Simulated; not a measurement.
# MoCl6K2, PBE: a self-consistent calculation at fixed positions

Program: an electronic-structure code (development build), plane waves with its own PAW datasets. The cell is strained, with displaced atoms. It was generated, and needn't be a real material.

## Input

Lengths are in Å, energies in eV and positions fractional. Keys for the starting density, mixing and convergence are left out.

```yaml
crystal:
  lattice:
    - [0.039022, 4.950381, 5.070138]
    - [5.045548, 0.079116, 5.030043]
    - [5.120948, 4.985687, 0.003717]
  atoms:
    - { symbol: Mo, position: [0.983453, 0.997734, 0.000401] }
    - { symbol: Cl, position: [0.796064, 0.230145, 0.204112] }
    - { symbol: Cl, position: [0.230977, 0.797544, 0.208038] }
    - { symbol: Cl, position: [0.258812, 0.778895, 0.773614] }
    - { symbol: Cl, position: [0.768195, 0.269111, 0.754593] }
    - { symbol: Cl, position: [0.26552, 0.214649, 0.765221] }
    - { symbol: Cl, position: [0.752597, 0.757436, 0.258373] }
    - { symbol: K, position: [0.30759, 0.198329, 0.251553] }
    - { symbol: K, position: [0.733576, 0.774702, 0.758784] }
kpoints:
  mp_grid: { grid: [3, 3, 3], shift: [0.5, 0.5, 0.0] }
magnetization:
  spin_polarized: false
scf:
  occupations: { method: fermi_dirac }
  lower_state_search: "off"
hamiltonian:
  pseudopotentials: { kind: paw }
  xc: pbe
basis:
  ecutwfc: 420
```

## Result

- Free energy: -14520.0204 eV per cell, -1613.3356 eV per atom (its zero depends on the PAW datasets)
- Energy extrapolated to zero smearing: -14519.8550 eV per cell
- Valence electrons: 74
- k-points at the start of the run: 14
- Spin: not polarised

Electrons near each atom are the smooth valence density's integral over a sphere (radii in Å: Mo 1.40, Cl 1.28, K 1.40). The spheres may overlap, only waves up to 11 Å⁻¹ are summed, and the values aren't ionic charges.

| Atom | Electrons |
|---|---|
| Mo 1 | 12.92 |
| Cl 2 | 6.33 |
| Cl 3 | 6.32 |
| Cl 4 | 6.30 |
| Cl 5 | 6.28 |
| Cl 6 | 6.23 |
| Cl 7 | 6.24 |
| K 8 | 7.79 |
| K 9 | 7.79 |

Long-wave Fourier components of the smooth valence density, as its integral over the cell times exp(-iG·r), in electrons:

| h k l | d, Å | Re | Im |
|---|---|---|---|
| 1 1 1 | 5.835 | 16.8 | 0.66 |
| 0 0 1 | 5.828 | 16.4 | 0.38 |
| 1 0 0 | 5.774 | 10.3 | 1.31 |
| 0 1 0 | 5.712 | 19.3 | 0.28 |
| 0 1 1 | 5.063 | 9.32 | -1.88 |
| 1 1 0 | 5.048 | 7.55 | -2.88 |
| 1 0 1 | 4.927 | 8.69 | -0.53 |
| 1 0 -1 | 3.588 | 11.8 | 0.73 |
| 1 1 2 | 3.572 | 13.0 | -1.03 |
| 1 2 1 | 3.562 | 11.8 | -0.38 |
| 2 1 1 | 3.542 | 10.9 | -1.29 |
| 0 1 -1 | 3.510 | 12.1 | 1.94 |
| 1 -1 0 | 3.491 | 10.6 | -3.14 |
| 0 1 2 | 3.068 | 1.61 | -0.40 |

This state isn't known to be the ground state.
